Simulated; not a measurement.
# Br2O2Sc2, PBEsol: a self-consistent calculation at fixed positions

Program: an electronic-structure code (development build), plane waves with its own PAW datasets. The cell is disordered. It was generated, and needn't be a real material.

## Input

Lengths are in Å, energies in eV and positions fractional. Keys for the starting density, mixing and convergence are left out.

```yaml
crystal:
  lattice:
    - [5.932681, -0.013865, 0.290877]
    - [-0.408859, 5.313894, -0.029884]
    - [-0.914623, 0.376598, 4.241814]
  atoms:
    - { symbol: Br, position: [0.686404, 0.127979, 0.440133] }
    - { symbol: Br, position: [0.48606, 0.888483, 0.920742] }
    - { symbol: O, position: [0.493519, 0.471429, 0.160295] }
    - { symbol: O, position: [0.415747, 0.559928, 0.571528] }
    - { symbol: Sc, position: [0.947786, 0.650277, 0.461002] }
    - { symbol: Sc, position: [0.090554, 0.190498, 0.038862] }
kpoints:
  mp_grid: { grid: [3, 4, 4], shift: [0.5, 0.5, 0.0] }
magnetization:
  spin_polarized: false
scf:
  occupations: { method: fermi_dirac }
  lower_state_search: "off"
hamiltonian:
  pseudopotentials: { kind: paw }
  xc: pbesol
basis:
  ecutwfc: 420
```

## Result

- Free energy: -10810.7568 eV per cell, -1801.7928 eV per atom (its zero depends on the PAW datasets)
- Energy extrapolated to zero smearing: -10810.6409 eV per cell
- Valence electrons: 48
- k-points at the start of the run: 24
- Spin: not polarised

Electrons near each atom are the smooth valence density's integral over a sphere (radii in Å: Br 1.40, O 0.95, Sc 1.40). The spheres may overlap, only waves up to 11 Å⁻¹ are summed, and the values aren't ionic charges.

| Atom | Electrons |
|---|---|
| Br 1 | 6.02 |
| Br 2 | 5.98 |
| O 3 | 5.30 |
| O 4 | 5.26 |
| Sc 5 | 9.18 |
| Sc 6 | 9.19 |

Long-wave Fourier components of the smooth valence density, as the integral over the cell of the density times exp(-iG·r), in electrons:

| h k l | d, Å | Re | Im |
|---|---|---|---|
| 1 0 0 | 5.849 | -1.86 | -0.45 |
| 0 1 0 | 5.293 | -4.87 | -0.37 |
| 0 0 1 | 4.282 | -2.04 | -5.40 |
| 1 -1 0 | 4.058 | 4.61 | 4.46 |
| 1 1 0 | 3.804 | 1.16 | -0.22 |
| 1 0 -1 | 3.744 | -3.52 | -5.40 |
| 0 1 1 | 3.478 | 4.37 | -6.65 |
| 1 -1 -1 | 3.239 | 10.5 | 10.2 |
| 1 0 1 | 3.224 | 0.54 | -8.37 |
| 0 1 -1 | 3.198 | 10.8 | -11.7 |
| 2 0 0 | 2.924 | 14.6 | 0.97 |
| 1 1 -1 | 2.902 | -2.22 | -11.5 |
| 1 1 1 | 2.789 | 1.06 | -14.0 |
| 1 -1 1 | 2.719 | 3.77 | 2.51 |

This state isn't known to be the ground state.
